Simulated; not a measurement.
# N12Mg12B4, r2SCAN: a self-consistent calculation at fixed positions

Program: an electronic-structure code (development build), plane waves with its own PAW datasets. The cell is strained, with displaced atoms. It was generated, and needn't be a real material.

## Input

Lengths are in Å, energies in eV and positions fractional. Keys for the starting density, mixing and convergence are left out.

```yaml
crystal:
  lattice:
    - [1.753703, 3.042847, 0.01377]
    - [-5.230028, 3.024913, 0.108026]
    - [-0.213206, 0.195026, 15.793674]
  atoms:
    - { symbol: "N", position: [0.48508, 0.158645, 0.251484] }
    - { symbol: "N", position: [0.014914, 0.667291, 0.247834] }
    - { symbol: "N", position: [0.017289, 0.334884, 0.746767] }
    - { symbol: "N", position: [0.50643, 0.832776, 0.749007] }
    - { symbol: "N", position: [0.990788, 0.982387, 0.081298] }
    - { symbol: "N", position: [0.492198, 0.507715, 0.079173] }
    - { symbol: "N", position: [0.000814, 0.993675, 0.58108] }
    - { symbol: "N", position: [0.498642, 0.515241, 0.587741] }
    - { symbol: "N", position: [0.980961, 0.995068, 0.421618] }
    - { symbol: "N", position: [0.49297, 0.500014, 0.418845] }
    - { symbol: "N", position: [0.97275, 0.002029, 0.913386] }
    - { symbol: "N", position: [0.499351, 0.494807, 0.919129] }
    - { symbol: Mg, position: [0.493347, 0.165717, 0.118731] }
    - { symbol: Mg, position: [0.975426, 0.676065, 0.121243] }
    - { symbol: Mg, position: [0.98133, 0.329072, 0.625091] }
    - { symbol: Mg, position: [0.506913, 0.835926, 0.625836] }
    - { symbol: Mg, position: [0.482584, 0.161909, 0.380742] }
    - { symbol: Mg, position: [0.009014, 0.659131, 0.37878] }
    - { symbol: Mg, position: [0.001065, 0.353299, 0.878687] }
    - { symbol: Mg, position: [0.508998, 0.82945, 0.876498] }
    - { symbol: Mg, position: [0.999599, 0.005527, 0.242192] }
    - { symbol: Mg, position: [0.504035, 0.507823, 0.25214] }
    - { symbol: Mg, position: [0.985242, 0.99913, 0.748406] }
    - { symbol: Mg, position: [0.514977, 0.494149, 0.747347] }
    - { symbol: B, position: [0.010169, 0.007391, 0.997262] }
    - { symbol: B, position: [0.52796, 0.49997, 0.000836] }
    - { symbol: B, position: [0.044866, 0.995359, 0.499029] }
    - { symbol: B, position: [0.516469, 0.520497, 0.502508] }
kpoints:
  mp_grid: { grid: [5, 3, 2], shift: [0.5, 0.5, 0.0] }
magnetization:
  spin_polarized: false
scf:
  occupations: { method: cold, width: 0.1062 }
  lower_state_search: "off"
hamiltonian:
  pseudopotentials: { kind: paw }
  xc: r2scan
basis:
  ecutwfc: 500
```

## Result

- Free energy: -28387.8599 eV per cell, -1013.8521 eV per atom (its zero depends on the PAW datasets)
- Energy extrapolated to zero smearing: -28387.8599 eV per cell
- Valence electrons: 192
- k-points at the start of the run: 16
- Spin: not polarised

Electrons near each atom are the smooth valence density's integral over a sphere (radii in Å: N 1.02, Mg 1.40, B 1.15). The spheres may overlap, only waves up to 11 Å⁻¹ are summed, and the values aren't ionic charges.

| Atom | Electrons |
|---|---|
| N 1 | 4.99 |
| N 2 | 5.02 |
| N 3 | 5.04 |
| N 4 | 5.04 |
| N 5 | 5.26 |
| N 6 | 5.33 |
| N 7 | 5.27 |
| N 8 | 5.21 |
| N 9 | 5.34 |
| N 10 | 5.23 |
| N 11 | 5.21 |
| N 12 | 5.30 |
| Mg 13 | 9.38 |
| Mg 14 | 9.72 |
| Mg 15 | 9.59 |
| Mg 16 | 9.74 |
| Mg 17 | 9.46 |
| Mg 18 | 9.50 |
| Mg 19 | 9.52 |
| Mg 20 | 9.56 |
| Mg 21 | 9.71 |
| Mg 22 | 9.60 |
| Mg 23 | 9.66 |
| Mg 24 | 9.69 |
| B 25 | 4.47 |
| B 26 | 4.96 |
| B 27 | 4.93 |
| B 28 | 4.39 |

Long-wave Fourier components of the smooth valence density, as the integral over the cell of the density times exp(-iG·r), in electrons:

| h k l | d, Å | Re | Im |
|---|---|---|---|
| 0 0 1 | 15.786 | 0.24 | 1.20 |
| 0 0 2 | 7.893 | -24.1 | -1.54 |
| 0 1 0 | 6.039 | -0.19 | 2.37 |
| 0 1 1 | 5.709 | 0.16 | -0.58 |
| 0 1 -1 | 5.574 | -0.92 | 1.17 |
| 0 0 3 | 5.262 | 0.90 | -1.54 |
| 0 1 2 | 4.881 | 0.78 | -2.09 |
| 0 1 -2 | 4.715 | -0.75 | 2.50 |
| 0 1 3 | 4.039 | -2.95 | -2.53 |
| 0 0 4 | 3.946 | -22.7 | 3.76 |
| 0 1 -3 | 3.899 | -2.20 | -0.64 |
| 1 0 0 | 3.512 | -0.19 | 2.62 |
| 1 0 1 | 3.434 | -2.99 | 1.41 |
| 1 0 -1 | 3.422 | 3.46 | 2.04 |

This state isn't known to be the ground state.
